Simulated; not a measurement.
# Sr2Ag2As2, PBE: a self-consistent calculation at fixed positions

Program: an electronic-structure code (development build), plane waves with its own PAW datasets. The cell matches entry 7209311 of the Crystallography Open Database, at 0.980 times its volume per atom.

## Input

Lengths are in Å, energies in eV and positions fractional. Keys for the starting density, mixing and convergence are left out.

```yaml
crystal:
  lattice:
    - [4.497862, 0.0, 0.0]
    - [-2.248931, 3.895263, 0.0]
    - [0.0, 0.0, 8.233996]
  atoms:
    - { symbol: Sr, position: [0.0, 0.0, 0.0] }
    - { symbol: Sr, position: [0.0, 0.0, 0.5] }
    - { symbol: Ag, position: [0.3333, 0.6667, 0.75] }
    - { symbol: Ag, position: [0.6666, 0.3333, 0.25] }
    - { symbol: As, position: [0.3333, 0.6667, 0.25] }
    - { symbol: As, position: [0.6666, 0.3333, 0.75] }
kpoints:
  mp_grid: { grid: [5, 5, 3], shift: [0.0, 0.0, 0.0] }
magnetization:
  spin_polarized: false
scf:
  occupations: { method: fermi_dirac }
  lower_state_search: "off"
hamiltonian:
  pseudopotentials: { kind: paw }
  xc: pbe
basis:
  ecutwfc: 420
```

## Result

- Free energy: -31986.4862 eV per cell, -5331.0810 eV per atom (its zero depends on the PAW datasets)
- Energy extrapolated to zero smearing: -31986.4799 eV per cell
- Valence electrons: 88
- k-points at the start of the run: 18
- Spin: not polarised

Electrons near each atom are the smooth valence density's integral over a sphere (radii in Å: Sr 1.40, Ag 1.40, As 1.40). The spheres may overlap, only waves up to 11 Å⁻¹ are summed, and the values aren't ionic charges.

| Atom | Electrons |
|---|---|
| Sr 1 | 8.05 |
| Sr 2 | 8.05 |
| Ag 3 | 18.19 |
| Ag 4 | 18.19 |
| As 5 | 14.16 |
| As 6 | 14.16 |

Long-wave Fourier components of the smooth valence density, as its integral over the cell times exp(-iG·r), in electrons:

| h k l | d, Å | Re | Im |
|---|---|---|---|
| 0 0 2 | 4.117 | -41.6 | 0.00 |
| 0 1 0 | 3.895 | -14.5 | 0.00 |
| 1 0 0 | 3.895 | -14.5 | -0.01 |
| 1 -1 0 | 3.895 | -14.5 | -0.01 |
| 0 1 1 | 3.521 | -4.92 | 0.00 |
| 0 1 -1 | 3.521 | 4.92 | 0.00 |
| 1 0 1 | 3.521 | 4.92 | 0.00 |
| 1 0 -1 | 3.521 | -4.92 | 0.00 |
| 1 -1 1 | 3.521 | -4.92 | 0.00 |
| 1 -1 -1 | 3.521 | 4.92 | 0.00 |
| 0 1 2 | 2.829 | 30.3 | 0.00 |
| 0 1 -2 | 2.829 | 30.3 | 0.00 |
| 1 0 2 | 2.829 | 30.3 | 0.01 |
| 1 0 -2 | 2.829 | 30.3 | 0.01 |

This state isn't known to be the ground state.
